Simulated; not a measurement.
# Sr4K3RbO12, PBE: a self-consistent calculation at fixed positions

Program: an electronic-structure code (development build), plane waves with its own PAW datasets. The cell is a crystal's, with a point defect. It was generated, and needn't be a real material.

## Input

Lengths are in Å, energies in eV and positions fractional. Keys for the starting density, mixing and convergence are left out.

```yaml
crystal:
  lattice:
    - [-4.786364, -5.654159, -0.059607]
    - [-0.106282, 3.429716, -5.093901]
    - [4.880121, -8.093462, -5.041724]
  atoms:
    - { symbol: Sr, position: [0.999952, 0.065493, 0.011884] }
    - { symbol: Sr, position: [0.031406, 0.499632, 0.508636] }
    - { symbol: Sr, position: [0.495109, 0.749103, 0.75904] }
    - { symbol: Sr, position: [0.486037, 0.263415, 0.261086] }
    - { symbol: K, position: [0.266791, 0.635699, 0.127777] }
    - { symbol: K, position: [0.249429, 0.131389, 0.631768] }
    - { symbol: K, position: [0.766395, 0.879433, 0.396598] }
    - { symbol: Rb, position: [0.764068, 0.358335, 0.885911] }
    - { symbol: O, position: [0.243054, 0.905729, 0.875538] }
    - { symbol: O, position: [0.275542, 0.382521, 0.350268] }
    - { symbol: O, position: [0.239948, 0.10895, 0.126543] }
    - { symbol: O, position: [0.26957, 0.598427, 0.633303] }
    - { symbol: O, position: [0.248965, 0.351416, 0.89118] }
    - { symbol: O, position: [0.252221, 0.883035, 0.388584] }
    - { symbol: O, position: [0.767715, 0.598602, 0.63474] }
    - { symbol: O, position: [0.775244, 0.150428, 0.130895] }
    - { symbol: O, position: [0.790184, 0.428499, 0.369056] }
    - { symbol: O, position: [0.767938, 0.91482, 0.872816] }
    - { symbol: O, position: [0.722407, 0.082, 0.628092] }
    - { symbol: O, position: [0.780534, 0.65205, 0.111228] }
kpoints:
  mp_grid: { grid: [3, 3, 2], shift: [0.5, 0.0, 0.5] }
magnetization:
  spin_polarized: false
scf:
  occupations: { method: gaussian, width: 0.0197 }
  lower_state_search: "off"
hamiltonian:
  pseudopotentials: { kind: paw }
  xc: pbe
basis:
  ecutwfc: 420
```

## Result

- Free energy: -28850.2067 eV per cell, -1442.5103 eV per atom (its zero depends on the PAW datasets)
- Energy extrapolated to zero smearing: -28850.2033 eV per cell
- Valence electrons: 148
- k-points at the start of the run: 9
- Spin: not polarised

Electrons near each atom are the smooth valence density's integral over a sphere (radii in Å: Sr 1.40, K 1.40, Rb 1.40, O 0.95). The spheres may overlap, only waves up to 11 Å⁻¹ are summed, and the values aren't ionic charges.

| Atom | Electrons |
|---|---|
| Sr 1 | 8.55 |
| Sr 2 | 8.20 |
| Sr 3 | 8.23 |
| Sr 4 | 8.38 |
| K 5 | 7.80 |
| K 6 | 7.80 |
| K 7 | 7.80 |
| Rb 8 | 7.46 |
| O 9 | 5.32 |
| O 10 | 5.51 |
| O 11 | 5.35 |
| O 12 | 5.42 |
| O 13 | 5.43 |
| O 14 | 5.38 |
| O 15 | 5.35 |
| O 16 | 5.43 |
| O 17 | 5.31 |
| O 18 | 5.35 |
| O 19 | 5.38 |
| O 20 | 5.30 |

Long-wave Fourier components of the smooth valence density, as its integral over the cell times exp(-iG·r), in electrons:

| h k l | d, Å | Re | Im |
|---|---|---|---|
| 0 0 1 | 10.224 | 1.15 | 0.26 |
| 1 0 0 | 6.459 | 3.26 | -3.26 |
| 1 0 1 | 6.380 | 0.83 | -0.99 |
| 0 1 0 | 5.584 | 1.04 | -3.96 |
| 1 -1 0 | 5.502 | 2.97 | 4.27 |
| 1 -1 1 | 5.217 | -2.14 | 0.78 |
| 0 0 2 | 5.112 | 0.69 | -1.05 |
| 0 1 1 | 5.094 | 2.19 | -2.36 |
| 1 0 -1 | 4.851 | 3.51 | 2.06 |
| 1 0 2 | 4.751 | 23.0 | 0.86 |
| 0 1 -1 | 4.728 | 22.1 | -7.99 |
| 1 -1 -1 | 4.542 | 21.8 | 4.27 |
| 1 -1 2 | 4.097 | 1.43 | 3.69 |
| 0 1 2 | 3.949 | 2.85 | 1.21 |

This state isn't known to be the ground state.
